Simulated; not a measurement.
# S4Tl3TaSe, PBE0: a self-consistent calculation at fixed positions

Program: an electronic-structure code (development build), plane waves with its own PAW datasets. The cell is a crystal's, with a point defect. It was generated, and needn't be a real material.

## Input

Lengths are in Å, energies in eV and positions fractional. Keys for the starting density, mixing and convergence are left out.

```yaml
crystal:
  lattice:
    - [-4.221871, 3.992925, 4.22229]
    - [4.105178, -3.827068, 3.93974]
    - [4.016949, 3.622146, -4.056433]
  atoms:
    - { symbol: S, position: [0.361956, 0.362742, 0.33831] }
    - { symbol: S, position: [0.642437, 0.985558, 0.02677] }
    - { symbol: S, position: [0.0247, 0.982753, 0.636192] }
    - { symbol: S, position: [0.014634, 0.628644, 0.028604] }
    - { symbol: Tl, position: [0.033141, 0.521147, 0.484047] }
    - { symbol: Tl, position: [0.520988, 0.999428, 0.517203] }
    - { symbol: Tl, position: [0.502192, 0.506473, 0.020769] }
    - { symbol: Ta, position: [0.966087, 0.976173, 0.015923] }
    - { symbol: Se, position: [0.88077, 0.38379, 0.089329] }
kpoints:
  mp_grid: { grid: [2, 2, 2], shift: [0, 0, 0] }
magnetization:
  spin_polarized: false
scf:
  occupations: { method: methfessel_paxton, width: 0.2129 }
hamiltonian:
  pseudopotentials: { kind: paw }
  xc: pbe0
basis:
  ecutwfc: 420
```

## Result

The hybrid ran on the mesh above. Its free energy and density were then corrected to a 3×3×4 mesh, by adding the change that a PBE run showed between the two meshes.

- Free energy: -53343.1906 eV per cell, -5927.0212 eV per atom (its zero depends on the PAW datasets)
- Valence electrons: 92
- k-points at the start of the run: 8
- Spin: not polarised

Electrons near each atom are the smooth valence density's integral over a sphere (radii in Å: S 1.32, Tl 1.40, Ta 1.40, Se 1.40). The spheres may overlap, only waves up to 11 Å⁻¹ are summed, and the values aren't ionic charges.

| Atom | Electrons |
|---|---|
| S 1 | 5.18 |
| S 2 | 5.37 |
| S 3 | 5.10 |
| S 4 | 5.83 |
| Tl 5 | 11.52 |
| Tl 6 | 11.14 |
| Tl 7 | 11.16 |
| Ta 8 | 10.76 |
| Se 9 | 16.04 |

Long-wave Fourier components of the smooth valence density, as its integral over the cell times exp(-iG·r), in electrons:

| h k l | d, Å | Re | Im |
|---|---|---|---|
| 1 0 -1 | 5.830 | 5.57 | 18.3 |
| 1 -1 0 | 5.695 | -11.0 | 2.58 |
| 1 0 0 | 5.678 | 13.1 | 9.91 |
| 0 1 0 | 5.675 | -7.67 | -5.36 |
| 0 1 -1 | 5.450 | -1.85 | -16.1 |
| 0 0 1 | 5.410 | 15.0 | -11.6 |
| 1 1 -1 | 4.077 | 27.7 | -11.5 |
| 1 -1 -1 | 4.056 | 13.9 | -4.90 |
| 1 -1 1 | 3.801 | 14.6 | 4.91 |
| 2 0 -1 | 3.396 | -8.20 | 12.8 |
| 2 -1 -1 | 3.393 | -6.67 | -18.7 |
| 2 -1 0 | 3.285 | -11.6 | -14.1 |
| 1 -2 0 | 3.283 | 7.74 | -0.14 |
| 1 1 0 | 3.274 | -3.06 | 1.63 |

This state isn't known to be the ground state.
